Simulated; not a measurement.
# Hg2, r2SCAN0: a self-consistent calculation at fixed positions

Program: an electronic-structure code (development build), plane waves with its own PAW datasets. The cell is a known structure type with other elements put in, then strained and with its atoms displaced. It was generated, and needn't be a real material.

## Input

Lengths are in Å, energies in eV and positions fractional. Keys for the starting density, mixing and convergence are left out.

```yaml
crystal:
  lattice:
    - [1.573793, 2.649034, -0.022282]
    - [-1.497145, 2.604782, -0.059595]
    - [0.070369, -0.089149, 5.779842]
  atoms:
    - { symbol: Hg, position: [0.332205, 0.361651, 0.246812] }
    - { symbol: Hg, position: [0.685794, 0.607635, 0.740258] }
kpoints:
  mp_grid: { grid: [5, 5, 2], shift: [0, 0, 0] }
magnetization:
  spin_polarized: false
scf:
  occupations: { method: fermi_dirac }
hamiltonian:
  pseudopotentials: { kind: paw }
  xc: r2scan0
basis:
  ecutwfc: 500
```

## Result

The hybrid ran on the mesh above. Its free energy and density were then corrected to a 7×7×3 mesh, by adding the change that an r2SCAN run showed between the two meshes.

- Free energy: -27649.9466 eV per cell, -13824.9733 eV per atom (its zero depends on the PAW datasets)
- Valence electrons: 40
- k-points at the start of the run: 26
- Spin: not polarised

Electrons near each atom are the smooth valence density's integral over a sphere (radii in Å: Hg 1.40). The spheres may overlap, only waves up to 11 Å⁻¹ are summed, and the values aren't ionic charges.

| Atom | Electrons |
|---|---|
| Hg 1 | 18.57 |
| Hg 2 | 18.57 |

Long-wave Fourier components of the smooth valence density, as its integral over the cell times exp(-iG·r), in electrons:

| h k l | d, Å | Re | Im |
|---|---|---|---|
| 0 0 1 | 5.776 | -0.72 | -0.03 |
| 0 0 2 | 2.888 | -24.2 | -1.97 |
| 1 0 0 | 2.684 | -10.0 | 0.57 |
| 1 1 0 | 2.625 | -6.79 | -0.27 |
| 0 1 0 | 2.616 | -15.7 | -1.52 |
| 1 0 1 | 2.440 | -18.1 | 0.29 |
| 1 0 -1 | 2.429 | 18.3 | -1.78 |
| 1 1 -1 | 2.419 | -19.1 | 0.01 |
| 0 1 -1 | 2.417 | 14.4 | 0.80 |
| 1 1 1 | 2.362 | 18.7 | 1.51 |
| 0 1 1 | 2.351 | -13.2 | -1.82 |
| 0 1 -2 | 1.976 | 10.5 | 0.16 |
| 1 1 -2 | 1.974 | 5.29 | -0.22 |
| 1 0 2 | 1.972 | 7.32 | 0.18 |

This state isn't known to be the ground state.
